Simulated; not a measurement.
# Tm2Ge4, PBE: a self-consistent calculation at fixed positions

Program: an electronic-structure code (development build), plane waves with its own PAW datasets. The cell matches entry 4001134 of the Crystallography Open Database, at 0.977 times its volume per atom.

## Input

Lengths are in Å, energies in eV and positions fractional. Keys for the starting density, mixing and convergence are left out.

```yaml
crystal:
  lattice:
    - [1.98308696, 7.79888513, 0.0]
    - [1.98308696, -7.79888513, 0.0]
    - [0.0, 0.0, -3.83062741]
  atoms:
    - { symbol: Tm, position: [0.10358, 0.89642, 0.75], spin: 2.0 }
    - { symbol: Tm, position: [0.89642, 0.10358, 0.25], spin: 2.0 }
    - { symbol: Ge, position: [0.7473, 0.2527, 0.75] }
    - { symbol: Ge, position: [0.2527, 0.7473, 0.25] }
    - { symbol: Ge, position: [0.44727, 0.55273, 0.75] }
    - { symbol: Ge, position: [0.55273, 0.44727, 0.25] }
kpoints:
  mp_grid: { grid: [5, 5, 5], shift: [0.0, 0.0, 0.5] }
magnetization:
  spin_polarized: true
scf:
  occupations: { method: fermi_dirac }
hamiltonian:
  pseudopotentials: { kind: paw }
  xc: pbe
basis:
  ecutwfc: 420
```

## Result

- Free energy: -43005.8898 eV per cell, -7167.6483 eV per atom (its zero depends on the PAW datasets)
- Energy extrapolated to zero smearing: -43005.6621 eV per cell
- Valence electrons: 102
- k-points at the start of the run: 63 (the crystal's symmetry wasn't imposed)
- Spin: collinear
- Total spin moment of the cell: about 2.9 μB

Electrons near each atom are the smooth valence density's integral over a sphere (radii in Å: Tm 1.40, Ge 1.40). The spheres may overlap, only waves up to 11 Å⁻¹ are summed, and the values aren't ionic charges. The spin moments are the program's own, from other spheres that don't overlap.

| Atom | Electrons | Spin moment, μB |
|---|---|---|
| Tm 1 | 21.00 | 1.47 |
| Tm 2 | 21.00 | 1.47 |
| Ge 3 | 12.93 | -0.01 |
| Ge 4 | 12.93 | -0.01 |
| Ge 5 | 13.20 | 0.00 |
| Ge 6 | 13.20 | 0.00 |

Long-wave Fourier components of the smooth valence density, as its integral over the cell times exp(-iG·r), in electrons:

| h k l | d, Å | Re | Im |
|---|---|---|---|
| 1 -1 0 | 7.799 | 5.89 | 0.00 |
| 2 -2 0 | 3.899 | -3.57 | 0.00 |
| 0 1 0 | 3.844 | 7.26 | 0.00 |
| 1 0 0 | 3.844 | 7.26 | 0.00 |
| 1 -1 1 | 3.438 | 20.4 | 0.00 |
| 1 -1 -1 | 3.438 | -20.4 | 0.00 |
| 1 -2 0 | 3.153 | -21.8 | 0.00 |
| 2 -1 0 | 3.153 | -21.8 | 0.00 |
| 2 -2 1 | 2.733 | -3.85 | 0.00 |
| 2 -2 -1 | 2.733 | 3.84 | 0.00 |
| 0 1 1 | 2.713 | -5.59 | 0.00 |
| 0 1 -1 | 2.713 | 5.60 | 0.00 |
| 1 0 1 | 2.713 | 5.60 | 0.00 |
| 1 0 -1 | 2.713 | -5.59 | 0.00 |

This state isn't known to be the ground state. An open f shell has many self-consistent states, and a run often ends in a higher one.
